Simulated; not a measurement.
# S4N4C4Ca2, PBE: a self-consistent calculation at fixed positions

Program: an electronic-structure code (development build), plane waves with its own PAW datasets. The cell is disordered. It was generated, and needn't be a real material. It carries a charge of -1 e.

## Input

Lengths are in Å, energies in eV and positions fractional. Keys for the starting density, mixing and convergence are left out.

```yaml
crystal:
  lattice:
    - [8.110647, 0.160055, -0.79951]
    - [0.420415, 6.059461, 0.066532]
    - [-0.311513, -0.170324, 5.67907]
  atoms:
    - { symbol: S, position: [0.046654, 0.649724, 0.960645] }
    - { symbol: S, position: [0.703186, 0.88003, 0.484279] }
    - { symbol: S, position: [0.392039, 0.480865, 0.960364] }
    - { symbol: S, position: [0.445184, 0.307483, 0.520766] }
    - { symbol: "N", position: [0.92583, 0.12361, 0.436097] }
    - { symbol: "N", position: [0.771972, 0.707817, 0.105898] }
    - { symbol: "N", position: [0.151901, 0.272047, 0.621994] }
    - { symbol: "N", position: [0.622712, 0.587356, 0.732017] }
    - { symbol: C, position: [0.46421, 0.847838, 0.150855] }
    - { symbol: C, position: [0.522207, 0.985605, 0.800942] }
    - { symbol: C, position: [0.178279, 0.319813, 0.225485] }
    - { symbol: C, position: [0.805856, 0.476757, 0.447688] }
    - { symbol: Ca, position: [0.852965, 0.196638, 0.923498] }
    - { symbol: Ca, position: [0.216893, 0.780234, 0.500983] }
kpoints:
  mp_grid: { grid: [3, 3, 3], shift: [0.5, 0.5, 0.5] }
magnetization:
  spin_polarized: false
scf:
  occupations: { method: fermi_dirac }
  lower_state_search: "off"
hamiltonian:
  pseudopotentials: { kind: paw }
  xc: pbe
total_charge: -1
basis:
  ecutwfc: 420
```

## Result

- Free energy: -9743.4603 eV per cell, -695.9615 eV per atom (its zero depends on the PAW datasets)
- Energy extrapolated to zero smearing: -9743.2990 eV per cell
- Valence electrons: 81
- k-points at the start of the run: 14
- Spin: not polarised

Electrons near each atom are the smooth valence density's integral over a sphere (radii in Å: S 1.32, N 1.02, C 1.06, Ca 1.40). The spheres may overlap, only waves up to 11 Å⁻¹ are summed, and the values aren't ionic charges.

| Atom | Electrons |
|---|---|
| S 1 | 5.01 |
| S 2 | 4.89 |
| S 3 | 4.91 |
| S 4 | 4.91 |
| N 5 | 4.30 |
| N 6 | 4.19 |
| N 7 | 4.21 |
| N 8 | 4.21 |
| C 9 | 2.99 |
| C 10 | 3.03 |
| C 11 | 2.99 |
| C 12 | 2.94 |
| Ca 13 | 8.22 |
| Ca 14 | 8.22 |

Long-wave Fourier components of the smooth valence density, as the integral over the cell of the density times exp(-iG·r), in electrons:

| h k l | d, Å | Re | Im |
|---|---|---|---|
| 1 0 0 | 8.027 | 1.44 | 2.88 |
| 0 1 0 | 6.051 | -3.54 | 0.97 |
| 0 0 1 | 5.623 | -4.98 | 5.28 |
| 1 1 0 | 5.042 | 1.38 | -2.25 |
| 1 0 -1 | 4.973 | 1.53 | 9.82 |
| 1 -1 0 | 4.646 | 1.49 | 10.3 |
| 1 0 1 | 4.309 | -0.96 | 2.80 |
| 0 1 -1 | 4.139 | -8.85 | 2.55 |
| 0 1 1 | 4.100 | -0.99 | -0.83 |
| 2 0 0 | 4.013 | -5.45 | 2.35 |
| 1 1 -1 | 3.962 | -2.54 | -2.00 |
| 1 -1 -1 | 3.732 | -2.01 | 4.68 |
| 1 1 1 | 3.575 | -1.94 | 5.81 |
| 2 0 -1 | 3.529 | 2.90 | 4.63 |

This state isn't known to be the ground state.
